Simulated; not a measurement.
# F6MoNa, r2SCAN with spin-orbit coupling: a self-consistent calculation at fixed positions

Program: an electronic-structure code (development build), plane waves with its own PAW datasets. The cell matches entry 1535938 of the Crystallography Open Database, at 1.049 times its volume per atom.

## Input

Lengths are in Å, energies in eV and positions fractional. Keys for the starting density, mixing and convergence are left out.

```yaml
crystal:
  lattice:
    - [0.0, 4.162371, 4.162371]
    - [4.162371, 0.0, 4.162371]
    - [4.162371, 4.162371, 0.0]
  atoms:
    - { symbol: F, position: [0.788, 0.212, 0.212] }
    - { symbol: F, position: [0.212, 0.788, 0.212] }
    - { symbol: F, position: [0.212, 0.788, 0.788] }
    - { symbol: F, position: [0.788, 0.212, 0.788] }
    - { symbol: F, position: [0.212, 0.212, 0.788] }
    - { symbol: F, position: [0.788, 0.788, 0.212] }
    - { symbol: Mo, position: [0.0, 0.0, 0.0], spin: 2, spin_axis: [0.0, 0.70711, 0.70711] }
    - { symbol: Na, position: [0.5, 0.5, 0.5] }
kpoints:
  mp_grid: { grid: [4, 4, 4], shift: [0.0, 0.0, 0.0] }
magnetization:
  noncollinear: true
  spin_orbit: true
scf:
  occupations: { method: fermi_dirac, width: 0.0169 }
hamiltonian:
  pseudopotentials: { kind: paw_fr }
  xc: r2scan
basis:
  ecutwfc: 500
```

## Result

- Free energy: -11312.2126 eV per cell, -1414.0266 eV per atom (its zero depends on the PAW datasets)
- Energy extrapolated to zero smearing: -11312.2126 eV per cell
- Valence electrons: 65
- k-points at the start of the run: 18
- Spin: spinor wavefunctions
- Total spin moment of the cell: about (0.0, 0.7, 0.7) μB

Electrons near each atom are the smooth valence density's integral over a sphere (radii in Å: F 0.96, Mo 1.40, Na 1.40). The spheres may overlap, only waves up to 11 Å⁻¹ are summed, and the values aren't ionic charges. The spin moments are the program's own, under a smooth weight round each atom that overlaps its neighbours', so an atom can show some of a neighbour's spin and they needn't add up to the total.

| Atom | Electrons | Spin moment (x, y, z), μB |
|---|---|---|
| F 1 | 6.87 | 0.00, 0.11, 0.11 |
| F 2 | 6.86 | 0.00, 0.06, 0.07 |
| F 3 | 6.87 | 0.00, 0.11, 0.11 |
| F 4 | 6.86 | 0.00, 0.06, 0.07 |
| F 5 | 6.86 | 0.00, 0.07, 0.06 |
| F 6 | 6.86 | 0.00, 0.07, 0.06 |
| Mo 7 | 15.56 | 0.00, 0.47, 0.47 |
| Na 8 | 8.21 | 0.00, 0.00, 0.00 |

Long-wave Fourier components of the smooth valence density, as its integral over the cell times exp(-iG·r), in electrons:

| h k l | d, Å | Re | Im |
|---|---|---|---|
| 0 0 1 | 4.806 | 11.8 | 0.00 |
| 0 1 0 | 4.806 | 11.8 | 0.00 |
| 1 0 0 | 4.806 | 11.8 | 0.00 |
| 1 1 1 | 4.806 | 11.8 | 0.00 |
| 0 1 1 | 4.162 | 30.7 | 0.00 |
| 1 0 1 | 4.162 | 30.8 | 0.00 |
| 1 1 0 | 4.162 | 30.8 | 0.00 |
| 0 1 -1 | 2.943 | 5.41 | 0.00 |
| 1 0 -1 | 2.943 | 5.47 | 0.00 |
| 1 1 2 | 2.943 | 5.47 | 0.00 |
| 1 2 1 | 2.943 | 5.47 | 0.00 |
| 1 -1 0 | 2.943 | 5.47 | 0.00 |
| 2 1 1 | 2.943 | 5.62 | 0.00 |
| 0 1 2 | 2.510 | -1.85 | 0.00 |

This state isn't known to be the ground state.
